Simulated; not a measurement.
# Ni2F4, r2SCAN: a self-consistent calculation at fixed positions

Program: an electronic-structure code (development build), plane waves with its own PAW datasets. The cell is a known structure type with other elements put in, at an estimated volume. It was generated, and needn't be a real material.

## Input

Lengths are in Å, energies in eV and positions fractional. Keys for the starting density, mixing and convergence are left out.

```yaml
crystal:
  lattice:
    - [4.59161731, 0.0, 0.0]
    - [0.0, 4.59161731, 0.0]
    - [0.0, 0.0, 3.01830734]
  atoms:
    - { symbol: Ni, position: [0.0, 0.0, 0.0], spin: 2.0 }
    - { symbol: Ni, position: [0.5, 0.5, 0.5], spin: -2.0 }
    - { symbol: F, position: [0.304, 0.304, 0.0] }
    - { symbol: F, position: [0.696, 0.696, 0.0] }
    - { symbol: F, position: [0.804, 0.196, 0.5] }
    - { symbol: F, position: [0.196, 0.804, 0.5] }
kpoints:
  mp_grid: { grid: [4, 4, 6], shift: [0.0, 0.0, 0.5] }
magnetization:
  spin_polarized: true
scf:
  occupations: { method: gaussian, width: 0.012 }
hamiltonian:
  pseudopotentials: { kind: paw }
  xc: r2scan
basis:
  ecutwfc: 500
```

## Result

- Free energy: -14931.4913 eV per cell, -2488.5819 eV per atom (its zero depends on the PAW datasets)
- Energy extrapolated to zero smearing: -14931.4913 eV per cell
- Valence electrons: 64
- k-points at the start of the run: 21
- Spin: collinear
- Total spin moment of the cell: about 0.0 μB

Electrons near each atom are the smooth valence density's integral over a sphere (radii in Å: Ni 1.38, F 0.96). The spheres may overlap, only waves up to 11 Å⁻¹ are summed, and the values aren't ionic charges. The spin moments are the program's own, from other spheres that don't overlap.

| Atom | Electrons | Spin moment, μB |
|---|---|---|
| Ni 1 | 17.80 | 1.70 |
| Ni 2 | 17.80 | -1.70 |
| F 3 | 6.78 | -0.04 |
| F 4 | 6.78 | -0.04 |
| F 5 | 6.78 | 0.04 |
| F 6 | 6.78 | 0.04 |

Long-wave Fourier components of the smooth valence density, as its integral over the cell times exp(-iG·r), in electrons:

| h k l | d, Å | Re | Im |
|---|---|---|---|
| 1 1 0 | 3.247 | 30.2 | 0.00 |
| 1 -1 0 | 3.247 | 30.2 | 0.00 |
| 0 1 1 | 2.522 | 18.1 | 0.00 |
| 0 1 -1 | 2.522 | 18.1 | 0.00 |
| 1 0 1 | 2.522 | 18.1 | 0.00 |
| 1 0 -1 | 2.522 | 18.1 | 0.00 |
| 0 2 0 | 2.296 | 9.06 | 0.00 |
| 2 0 0 | 2.296 | 9.06 | 0.00 |
| 1 1 1 | 2.211 | -15.7 | 0.00 |
| 1 1 -1 | 2.211 | -15.7 | 0.00 |
| 1 -1 1 | 2.211 | 15.7 | 0.00 |
| 1 -1 -1 | 2.211 | 15.7 | 0.00 |
| 1 2 0 | 2.053 | 9.76 | 0.00 |
| 1 -2 0 | 2.053 | -9.76 | 0.00 |

This state isn't known to be the ground state.
